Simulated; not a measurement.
# Zn4S4, r2SCAN: a self-consistent calculation at fixed positions

Program: an electronic-structure code (development build), plane waves with its own PAW datasets. The cell is a slab in vacuum. It was generated, and needn't be a real material.

## Input

Lengths are in Å, energies in eV and positions fractional. Keys for the starting density, mixing and convergence are left out.

```yaml
crystal:
  lattice:
    - [3.859097, 0.0, 0.0]
    - [1.915281, 3.332963, 0.0]
    - [0.0, 0.0, 27.33104677]
  atoms:
    - { symbol: Zn, position: [0.28809, 0.312601, 0.33179689] }
    - { symbol: Zn, position: [0.312145, 0.312666, 0.56861394] }
    - { symbol: Zn, position: [0.658755, 0.623053, 0.456309] }
    - { symbol: Zn, position: [0.670907, 0.628483, 0.68899837] }
    - { symbol: S, position: [0.300553, 0.373567, 0.43184469] }
    - { symbol: S, position: [0.262084, 0.318921, 0.66391078] }
    - { symbol: S, position: [0.74577, 0.615749, 0.31100163] }
    - { symbol: S, position: [0.666513, 0.675094, 0.53995127] }
kpoints:
  mp_grid: { grid: [5, 5, 1], shift: [0.5, 0.0, 0.0] }
magnetization:
  spin_polarized: false
scf:
  occupations: { method: fermi_dirac }
  lower_state_search: "off"
hamiltonian:
  pseudopotentials: { kind: paw }
  xc: r2scan
efield:
  axis: 3
  dipole_correction: true
basis:
  ecutwfc: 500
```

## Result

- Free energy: -16929.8168 eV per cell, -2116.2271 eV per atom (its zero depends on the PAW datasets)
- Energy extrapolated to zero smearing: -16929.7756 eV per cell
- Valence electrons: 72
- k-points at the start of the run: 13
- Spin: not polarised

Electrons near each atom are the smooth valence density's integral over a sphere (radii in Å: Zn 1.40, S 1.32). The spheres may overlap, only waves up to 11 Å⁻¹ are summed, and the values aren't ionic charges.

| Atom | Electrons |
|---|---|
| Zn 1 | 11.60 |
| Zn 2 | 11.28 |
| Zn 3 | 11.57 |
| Zn 4 | 11.32 |
| S 5 | 5.47 |
| S 6 | 5.47 |
| S 7 | 5.58 |
| S 8 | 5.47 |

Long-wave Fourier components of the smooth valence density, as its integral over the cell times exp(-iG·r), in electrons:

| h k l | d, Å | Re | Im |
|---|---|---|---|
| 0 0 1 | 27.331 | -49.1 | 0.97 |
| 0 0 2 | 13.665 | 5.12 | -0.36 |
| 0 0 3 | 9.110 | 15.8 | -0.71 |
| 0 0 4 | 6.833 | -2.03 | 0.12 |
| 0 0 5 | 5.466 | -17.1 | 1.49 |
| 0 0 6 | 4.555 | 11.1 | -0.54 |
| 0 0 7 | 3.904 | 16.5 | -4.91 |
| 0 0 8 | 3.416 | -36.7 | 11.1 |
| 1 0 0 | 3.346 | -17.3 | -1.83 |
| 1 1 0 | 3.334 | -25.7 | -6.30 |
| 0 1 0 | 3.333 | -26.5 | -3.93 |
| 1 0 1 | 3.321 | 7.26 | -0.23 |
| 1 0 -1 | 3.321 | 18.3 | 4.42 |
| 1 1 1 | 3.309 | 22.6 | 4.62 |

This state isn't known to be the ground state.
